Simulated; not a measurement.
# Ni2Ta, PBE: a self-consistent calculation at fixed positions

Program: an electronic-structure code (development build), plane waves with its own PAW datasets. The cell is disordered. It was generated, and needn't be a real material.

## Input

Lengths are in Å, energies in eV and positions fractional. Keys for the starting density, mixing and convergence are left out.

```yaml
crystal:
  lattice:
    - [3.330858, -0.943886, -0.724216]
    - [0.611259, 3.374928, -0.000582]
    - [-0.128387, 0.166176, 3.673701]
  atoms:
    - { symbol: Ni, position: [0.903583, 0.289008, 0.629542] }
    - { symbol: Ni, position: [0.157779, 0.031068, 0.231065] }
    - { symbol: Ta, position: [0.549906, 0.588666, 0.014759] }
kpoints:
  mp_grid: { grid: [5, 5, 5], shift: [0.0, 0.0, 0.0] }
magnetization:
  spin_polarized: false
scf:
  occupations: { method: fermi_dirac }
  lower_state_search: "off"
hamiltonian:
  pseudopotentials: { kind: paw }
  xc: pbe
basis:
  ecutwfc: 420
```

## Result

- Free energy: -21610.8892 eV per cell, -7203.6297 eV per atom (its zero depends on the PAW datasets)
- Energy extrapolated to zero smearing: -21610.8539 eV per cell
- Valence electrons: 49
- k-points at the start of the run: 63
- Spin: not polarised

Electrons near each atom are the smooth valence density's integral over a sphere (radii in Å: Ni 1.38, Ta 1.40). The spheres may overlap, only waves up to 11 Å⁻¹ are summed, and the values aren't ionic charges.

| Atom | Electrons |
|---|---|
| Ni 1 | 18.05 |
| Ni 2 | 18.10 |
| Ta 3 | 11.24 |

Long-wave Fourier components of the smooth valence density, as the integral over the cell of the density times exp(-iG·r), in electrons:

| h k l | d, Å | Re | Im |
|---|---|---|---|
| 0 0 1 | 3.563 | -0.54 | -4.62 |
| 0 1 0 | 3.414 | 4.26 | -12.8 |
| 1 0 0 | 3.412 | 12.6 | -1.54 |
| 1 0 -1 | 2.840 | 3.98 | -5.95 |
| 1 -1 0 | 2.527 | 4.34 | 0.49 |
| 0 1 1 | 2.484 | 5.80 | -3.21 |
| 0 1 -1 | 2.447 | -7.14 | 23.9 |
| 1 1 0 | 2.314 | 11.4 | -25.1 |
| 1 -1 -1 | 2.281 | 24.8 | 9.57 |
| 1 0 1 | 2.207 | -23.5 | -3.29 |
| 1 1 -1 | 2.097 | 3.18 | 4.37 |
| 1 -1 1 | 1.895 | -2.78 | -17.2 |
| 1 1 1 | 1.814 | -2.63 | 1.69 |
| 0 0 2 | 1.782 | -7.05 | -12.1 |

This state isn't known to be the ground state. Spin polarisation was switched off, and a magnetic state may lie much lower.
